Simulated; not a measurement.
# Co5Gd, PBE: a self-consistent calculation at fixed positions

Program: an electronic-structure code (development build), plane waves with its own PAW datasets. The cell is a known structure type with other elements put in, then strained and with its atoms displaced. It was generated, and needn't be a real material.

## Input

Lengths are in Å, energies in eV and positions fractional. Keys for the starting density, mixing and convergence are left out.

```yaml
crystal:
  lattice:
    - [4.974339, 0.008186, -0.009997]
    - [-2.48008, 4.303227, 0.006288]
    - [-0.008043, 0.001198, 4.015946]
  atoms:
    - { symbol: Co, position: [0.337597, 0.662979, 0.016543] }
    - { symbol: Co, position: [0.671717, 0.343354, 0.994159] }
    - { symbol: Gd, position: [0.990101, 0.010397, 0.009174] }
    - { symbol: Co, position: [0.505976, 0.003613, 0.51445] }
    - { symbol: Co, position: [0.497953, 0.49834, 0.496971] }
    - { symbol: Co, position: [0.006638, 0.518116, 0.511483] }
kpoints:
  mp_grid: { grid: [4, 4, 5], shift: [0.0, 0.0, 0.0] }
magnetization:
  spin_polarized: false
scf:
  occupations: { method: fermi_dirac }
  lower_state_search: "off"
hamiltonian:
  pseudopotentials: { kind: paw }
  xc: pbe
basis:
  ecutwfc: 420
```

## Result

- Free energy: -34955.6450 eV per cell, -5825.9408 eV per atom (its zero depends on the PAW datasets)
- Energy extrapolated to zero smearing: -34955.0811 eV per cell
- Valence electrons: 103
- k-points at the start of the run: 42
- Spin: not polarised

Electrons near each atom are the smooth valence density's integral over a sphere (radii in Å: Co 1.39, Gd 1.40). The spheres may overlap, only waves up to 11 Å⁻¹ are summed, and the values aren't ionic charges.

| Atom | Electrons |
|---|---|
| Co 1 | 16.82 |
| Co 2 | 16.81 |
| Gd 3 | 15.89 |
| Co 4 | 16.85 |
| Co 5 | 16.88 |
| Co 6 | 16.85 |

Long-wave Fourier components of the smooth valence density, as its integral over the cell times exp(-iG·r), in electrons:

| h k l | d, Å | Re | Im |
|---|---|---|---|
| 1 0 0 | 4.314 | -15.6 | 1.02 |
| 0 1 0 | 4.307 | -16.6 | 0.60 |
| 1 -1 0 | 4.302 | -14.7 | 1.05 |
| 0 0 1 | 4.016 | -1.25 | 0.34 |
| 1 0 -1 | 2.944 | 11.9 | 1.40 |
| 1 -1 -1 | 2.941 | 9.34 | 4.54 |
| 0 1 1 | 2.938 | 10.7 | -1.16 |
| 0 1 -1 | 2.936 | 7.95 | -1.76 |
| 1 0 1 | 2.935 | 8.85 | 1.15 |
| 1 -1 1 | 2.930 | 12.7 | -0.43 |
| 1 1 0 | 2.490 | 20.0 | 1.55 |
| 2 -1 0 | 2.487 | 19.7 | -0.33 |
| 1 -2 0 | 2.483 | 19.5 | 3.97 |
| 2 0 0 | 2.157 | 27.4 | 0.15 |

This state isn't known to be the ground state.
